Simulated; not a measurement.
# Li2GeHg, r2SCAN: a self-consistent calculation at fixed positions

Program: an electronic-structure code (development build), plane waves with its own PAW datasets. The cell is a known structure type with other elements put in, then strained and with its atoms displaced. It was generated, and needn't be a real material.

## Input

Lengths are in Å, energies in eV and positions fractional. Keys for the starting density, mixing and convergence are left out.

```yaml
crystal:
  lattice:
    - [0.026831, 3.242238, 3.181602]
    - [3.280512, 0.001984, 3.206449]
    - [3.266355, 3.252928, 0.01614]
  atoms:
    - { symbol: Li, position: [0.470969, 0.504083, 0.485908] }
    - { symbol: Ge, position: [0.001781, 0.002224, 0.006202] }
    - { symbol: Hg, position: [0.77666, 0.737921, 0.726478] }
    - { symbol: Li, position: [0.257159, 0.279722, 0.217957] }
kpoints:
  mp_grid: { grid: [5, 5, 5], shift: [0.5, 0.0, 0.0] }
magnetization:
  spin_polarized: false
scf:
  occupations: { method: fermi_dirac }
  lower_state_search: "off"
hamiltonian:
  pseudopotentials: { kind: paw }
  xc: r2scan
basis:
  ecutwfc: 500
```

## Result

- Free energy: -18542.1316 eV per cell, -4635.5329 eV per atom (its zero depends on the PAW datasets)
- Energy extrapolated to zero smearing: -18542.1265 eV per cell
- Valence electrons: 40
- k-points at the start of the run: 63
- Spin: not polarised

Electrons near each atom are the smooth valence density's integral over a sphere (radii in Å: Li 1.40, Ge 1.40, Hg 1.40). The spheres may overlap, only waves up to 11 Å⁻¹ are summed, and the values aren't ionic charges.

| Atom | Electrons |
|---|---|
| Li 1 | 2.70 |
| Ge 2 | 12.86 |
| Hg 3 | 18.72 |
| Li 4 | 2.65 |

Long-wave Fourier components of the smooth valence density, as its integral over the cell times exp(-iG·r), in electrons:

| h k l | d, Å | Re | Im |
|---|---|---|---|
| 1 1 1 | 3.747 | 9.73 | -13.8 |
| 0 1 0 | 3.745 | 7.33 | 12.5 |
| 0 0 1 | 3.722 | 7.09 | 11.8 |
| 1 0 0 | 3.706 | 11.1 | 11.8 |
| 0 1 1 | 3.260 | -2.87 | -3.41 |
| 1 0 1 | 3.247 | -3.23 | -0.01 |
| 1 1 0 | 3.186 | -3.02 | 1.70 |
| 1 1 2 | 2.305 | 20.4 | 1.90 |
| 1 -1 0 | 2.296 | 20.3 | -1.70 |
| 1 2 1 | 2.293 | 20.4 | 0.63 |
| 0 1 -1 | 2.277 | 20.3 | -1.26 |
| 2 1 1 | 2.271 | 20.2 | -1.09 |
| 1 0 -1 | 2.264 | 19.8 | -2.90 |
| 1 2 2 | 1.969 | 3.58 | 4.44 |

This state isn't known to be the ground state.
